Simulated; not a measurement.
# B2Al2Yb3, PBE: a self-consistent calculation at fixed positions

Program: an electronic-structure code (development build), plane waves with its own PAW datasets. The cell is a known structure type with other elements put in, then strained and with its atoms displaced. It was generated, and needn't be a real material.

## Input

Lengths are in Å, energies in eV and positions fractional. Keys for the starting density, mixing and convergence are left out.

```yaml
crystal:
  lattice:
    - [0.006173, 0.010364, 4.297871]
    - [3.910053, -0.011694, 0.005575]
    - [1.926018, 8.607132, -2.1254]
  atoms:
    - { symbol: B, position: [0.351354, 0.662737, 0.708367] }
    - { symbol: B, position: [0.632854, 0.357486, 0.265432] }
    - { symbol: Al, position: [0.445828, 0.078966, 0.872523] }
    - { symbol: Al, position: [0.57958, 0.924302, 0.143147] }
    - { symbol: Yb, position: [0.015538, 0.509981, 0.001066] }
    - { symbol: Yb, position: [0.188396, 0.804391, 0.36006] }
    - { symbol: Yb, position: [0.812492, 0.204072, 0.6347] }
kpoints:
  mp_grid: { grid: [4, 5, 2], shift: [0.0, 0.0, 0.5] }
magnetization:
  spin_polarized: false
scf:
  occupations: { method: fermi_dirac }
  lower_state_search: "off"
hamiltonian:
  pseudopotentials: { kind: paw }
  xc: pbe
basis:
  ecutwfc: 420
```

## Result

- Free energy: -42771.4846 eV per cell, -6110.2121 eV per atom (its zero depends on the PAW datasets)
- Energy extrapolated to zero smearing: -42771.2715 eV per cell
- Valence electrons: 84
- k-points at the start of the run: 20
- Spin: not polarised

Electrons near each atom are the smooth valence density's integral over a sphere (radii in Å: B 1.15, Al 1.40, Yb 1.40). The spheres may overlap, only waves up to 11 Å⁻¹ are summed, and the values aren't ionic charges.

| Atom | Electrons |
|---|---|
| B 1 | 2.39 |
| B 2 | 2.50 |
| Al 3 | 2.29 |
| Al 4 | 2.48 |
| Yb 5 | 22.02 |
| Yb 6 | 22.00 |
| Yb 7 | 21.97 |

Long-wave Fourier components of the smooth valence density, as its integral over the cell times exp(-iG·r), in electrons:

| h k l | d, Å | Re | Im |
|---|---|---|---|
| 0 0 1 | 8.618 | -4.43 | -0.89 |
| 0 0 2 | 4.309 | 9.05 | -1.12 |
| 1 0 0 | 4.175 | 28.7 | -1.84 |
| 1 0 -1 | 4.165 | 31.5 | -1.94 |
| 0 1 0 | 3.818 | -7.20 | 0.98 |
| 0 1 1 | 3.808 | 0.21 | 0.91 |
| 1 0 1 | 3.450 | -13.5 | -1.80 |
| 1 0 -2 | 3.433 | -14.2 | -0.66 |
| 0 1 -1 | 3.241 | -45.5 | 1.89 |
| 0 1 2 | 3.223 | -47.6 | 1.32 |
| 1 1 0 | 2.896 | 17.9 | 1.67 |
| 1 -1 -1 | 2.888 | 17.4 | 0.78 |
| 0 0 3 | 2.873 | 44.0 | 1.51 |
| 1 1 -1 | 2.746 | -38.3 | 3.47 |

This state isn't known to be the ground state.
